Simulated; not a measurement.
# Eu2Re2O12Ba4, revPBE: a self-consistent calculation at fixed positions

Program: an electronic-structure code (development build), plane waves with its own PAW datasets. The cell is strained, with displaced atoms. It was generated, and needn't be a real material.

## Input

Lengths are in Å, energies in eV and positions fractional. Keys for the starting density, mixing and convergence are left out.

```yaml
crystal:
  lattice:
    - [-4.268635, 0.081969, 4.218982]
    - [4.23335, -0.024329, 4.183697]
    - [-0.106298, 8.598405, 0.057639]
  atoms:
    - { symbol: Eu, position: [0.998364, 0.005186, 0.505137], spin: 7.0 }
    - { symbol: Eu, position: [0.498341, 0.500788, 0.000334], spin: 7.0 }
    - { symbol: Re, position: [0.000257, 0.999076, 0.997256], spin: 2.0 }
    - { symbol: Re, position: [0.503333, 0.499782, 0.498898], spin: 2.0 }
    - { symbol: O, position: [0.250424, 0.757681, 0.496956] }
    - { symbol: O, position: [0.745693, 0.242829, 0.999109] }
    - { symbol: O, position: [0.99168, 0.003432, 0.24968] }
    - { symbol: O, position: [0.505872, 0.501348, 0.750875] }
    - { symbol: O, position: [0.243942, 0.739945, 0.003526] }
    - { symbol: O, position: [0.749502, 0.237646, 0.508233] }
    - { symbol: O, position: [0.004568, 0.985359, 0.748106] }
    - { symbol: O, position: [0.49697, 0.494823, 0.25372] }
    - { symbol: O, position: [0.253288, 0.250409, 0.003115] }
    - { symbol: O, position: [0.750577, 0.754305, 0.491319] }
    - { symbol: O, position: [0.249434, 0.238634, 0.498402] }
    - { symbol: O, position: [0.747545, 0.751285, 0.994828] }
    - { symbol: Ba, position: [0.007898, 0.495658, 0.251578] }
    - { symbol: Ba, position: [0.5114, 0.000196, 0.748401] }
    - { symbol: Ba, position: [0.994996, 0.50158, 0.749041] }
    - { symbol: Ba, position: [0.487532, 0.99353, 0.251805] }
kpoints:
  mp_grid: { grid: [3, 3, 2], shift: [0.5, 0.0, 0.0] }
magnetization:
  spin_polarized: true
scf:
  occupations: { method: cold, width: 0.0244 }
hamiltonian:
  pseudopotentials: { kind: paw }
  xc: revpbe
basis:
  ecutwfc: 420
```

## Result

- Free energy: -69966.5883 eV per cell, -3498.3294 eV per atom (its zero depends on the PAW datasets)
- Energy extrapolated to zero smearing: -69966.5886 eV per cell
- Valence electrons: 176
- k-points at the start of the run: 10
- Spin: collinear
- Total spin moment of the cell: about 11.5 μB

Electrons near each atom are the smooth valence density's integral over a sphere (radii in Å: Eu 1.40, Re 1.40, O 0.95, Ba 1.40). The spheres may overlap, only waves up to 11 Å⁻¹ are summed, and the values aren't ionic charges. The spin moments are the program's own, from other spheres that don't overlap.

| Atom | Electrons | Spin moment, μB |
|---|---|---|
| Eu 1 | 15.55 | 5.54 |
| Eu 2 | 15.43 | 5.67 |
| Re 3 | 13.41 | 1.01 |
| Re 4 | 13.39 | -1.02 |
| O 5 | 5.65 | -0.07 |
| O 6 | 5.65 | 0.01 |
| O 7 | 5.63 | 0.02 |
| O 8 | 5.65 | -0.06 |
| O 9 | 5.67 | -0.01 |
| O 10 | 5.69 | -0.07 |
| O 11 | 5.67 | 0.01 |
| O 12 | 5.65 | -0.07 |
| O 13 | 5.68 | 0.00 |
| O 14 | 5.67 | -0.06 |
| O 15 | 5.69 | -0.05 |
| O 16 | 5.68 | -0.01 |
| Ba 17 | 7.36 | 0.00 |
| Ba 18 | 7.36 | 0.00 |
| Ba 19 | 7.36 | 0.00 |
| Ba 20 | 7.36 | 0.00 |

Long-wave Fourier components of the smooth valence density, as the integral over the cell of the density times exp(-iG·r), in electrons:

| h k l | d, Å | Re | Im |
|---|---|---|---|
| 0 0 1 | 8.596 | -0.50 | 0.39 |
| 1 0 0 | 6.000 | -0.15 | 0.29 |
| 0 1 0 | 5.951 | 1.17 | 0.11 |
| 1 0 1 | 4.984 | -5.56 | 0.22 |
| 0 1 -1 | 4.911 | -4.53 | -0.16 |
| 0 1 1 | 4.875 | -5.16 | 1.24 |
| 1 0 -1 | 4.859 | -1.71 | -1.18 |
| 0 0 2 | 4.298 | 44.8 | 0.18 |
| 1 -1 0 | 4.250 | 44.8 | 0.49 |
| 1 1 0 | 4.201 | 44.8 | 0.84 |
| 1 -1 1 | 3.848 | 1.15 | 0.24 |
| 1 1 1 | 3.794 | -0.41 | 2.37 |
| 1 -1 -1 | 3.773 | -0.99 | 0.09 |
| 1 1 -1 | 3.755 | 0.37 | 0.81 |

A later search on this cell and these settings reached a state 3.4 meV per atom lower, so the state above isn't the ground state.
